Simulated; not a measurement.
# ZrGaNi2, PBE: a self-consistent calculation at fixed positions

Program: an electronic-structure code (development build), plane waves with its own PAW datasets. The cell is strained, with displaced atoms. It was generated, and needn't be a real material.

## Input

Lengths are in Å, energies in eV and positions fractional. Keys for the starting density, mixing and convergence are left out.

```yaml
crystal:
  lattice:
    - [0.073627, 3.077465, 3.067121]
    - [3.221337, 0.032034, 3.108714]
    - [3.208305, 3.106025, 0.045067]
  atoms:
    - { symbol: Zr, position: [0.531933, 0.487364, 0.543351] }
    - { symbol: Ga, position: [0.003105, 0.980124, 0.010992] }
    - { symbol: Ni, position: [0.25545, 0.273881, 0.299508] }
    - { symbol: Ni, position: [0.769168, 0.753902, 0.782757] }
kpoints:
  mp_grid: { grid: [5, 5, 5], shift: [0.5, 0.5, 0.5] }
magnetization:
  spin_polarized: false
scf:
  occupations: { method: fermi_dirac }
  lower_state_search: "off"
hamiltonian:
  pseudopotentials: { kind: paw }
  xc: pbe
basis:
  ecutwfc: 420
```

## Result

- Free energy: -19648.2619 eV per cell, -4912.0655 eV per atom (its zero depends on the PAW datasets)
- Energy extrapolated to zero smearing: -19648.2079 eV per cell
- Valence electrons: 61
- k-points at the start of the run: 63
- Spin: not polarised

Electrons near each atom are the smooth valence density's integral over a sphere (radii in Å: Zr 1.40, Ga 1.40, Ni 1.38). The spheres may overlap, only waves up to 11 Å⁻¹ are summed, and the values aren't ionic charges.

| Atom | Electrons |
|---|---|
| Zr 1 | 10.12 |
| Ga 2 | 12.22 |
| Ni 3 | 17.77 |
| Ni 4 | 17.70 |

Long-wave Fourier components of the smooth valence density, as the integral over the cell of the density times exp(-iG·r), in electrons:

| h k l | d, Å | Re | Im |
|---|---|---|---|
| 1 1 1 | 3.642 | 5.29 | 2.26 |
| 0 1 0 | 3.594 | 0.92 | 0.83 |
| 0 0 1 | 3.574 | 1.57 | 1.62 |
| 1 0 0 | 3.531 | 4.27 | 1.12 |
| 0 1 1 | 3.177 | -10.6 | 8.78 |
| 1 0 1 | 3.075 | -11.5 | 5.51 |
| 1 1 0 | 3.064 | -12.0 | 4.76 |
| 1 2 1 | 2.237 | 30.8 | -11.0 |
| 1 1 2 | 2.231 | 28.0 | -16.9 |
| 1 -1 0 | 2.188 | 33.2 | -1.85 |
| 1 0 -1 | 2.175 | 32.9 | 4.65 |
| 2 1 1 | 2.171 | 29.9 | -12.6 |
| 0 1 -1 | 2.170 | 32.6 | 6.47 |
| 1 2 2 | 1.929 | 1.53 | 4.89 |

This state isn't known to be the ground state. Spin polarisation was switched off, and a magnetic state may lie much lower.
